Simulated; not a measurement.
# BaTiO3, HSE06: a self-consistent calculation at fixed positions

Program: an electronic-structure code (development build), plane waves with its own PAW datasets. The cell matches entry 1507757 of the Crystallography Open Database, at 0.979 times its volume per atom.

## Input

Lengths are in Å, energies in eV and positions fractional. Keys for the starting density, mixing and convergence are left out.

```yaml
crystal:
  lattice:
    - [3.97936263, 0.0, 0.0]
    - [0.0, 3.97936263, 0.0]
    - [0.0, 0.0, 3.97936263]
  atoms:
    - { symbol: Ba, position: [0.5, 0.5, 0.5] }
    - { symbol: Ti, position: [0.0, 0.0, 0.0] }
    - { symbol: O, position: [0.5, 0.0, 0.0] }
    - { symbol: O, position: [0.0, 0.5, 0.0] }
    - { symbol: O, position: [0.0, 0.0, 0.5] }
kpoints:
  mp_grid: { grid: [2, 2, 2], shift: [0, 0, 0] }
magnetization:
  spin_polarized: false
scf:
  occupations: { method: fermi_dirac }
hamiltonian:
  pseudopotentials: { kind: paw }
  xc: hse06
basis:
  ecutwfc: 420
```

## Result

The hybrid ran on the mesh above. Its free energy and density were then corrected to a 5×5×5 mesh, by adding the change that a PBE run showed between the two meshes.

- Free energy: -10163.5197 eV per cell, -2032.7039 eV per atom (its zero depends on the PAW datasets)
- Valence electrons: 40
- k-points at the start of the run: 4
- Spin: not polarised

Electrons near each atom are the smooth valence density's integral over a sphere (radii in Å: Ba 1.40, Ti 1.40, O 0.95). The spheres may overlap, only waves up to 11 Å⁻¹ are summed, and the values aren't ionic charges.

| Atom | Electrons |
|---|---|
| Ba 1 | 7.44 |
| Ti 2 | 11.67 |
| O 3 | 5.76 |
| O 4 | 5.76 |
| O 5 | 5.76 |

Long-wave Fourier components of the smooth valence density, as its integral over the cell times exp(-iG·r), in electrons:

| h k l | d, Å | Re | Im |
|---|---|---|---|
| 0 0 1 | 3.979 | 8.47 | 0.00 |
| 0 1 0 | 3.979 | 8.47 | 0.00 |
| 1 0 0 | 3.979 | 8.47 | 0.00 |
| 0 1 1 | 2.814 | 5.38 | 0.00 |
| 0 1 -1 | 2.814 | 5.38 | 0.00 |
| 1 0 1 | 2.814 | 5.38 | 0.00 |
| 1 0 -1 | 2.814 | 5.38 | 0.00 |
| 1 1 0 | 2.814 | 5.38 | 0.00 |
| 1 -1 0 | 2.814 | 5.38 | 0.00 |
| 1 1 1 | 2.297 | -7.10 | 0.00 |
| 1 1 -1 | 2.297 | -7.10 | 0.00 |
| 1 -1 1 | 2.297 | -7.10 | 0.00 |
| 1 -1 -1 | 2.297 | -7.10 | 0.00 |
| 0 0 2 | 1.990 | 14.7 | 0.00 |

This state isn't known to be the ground state.
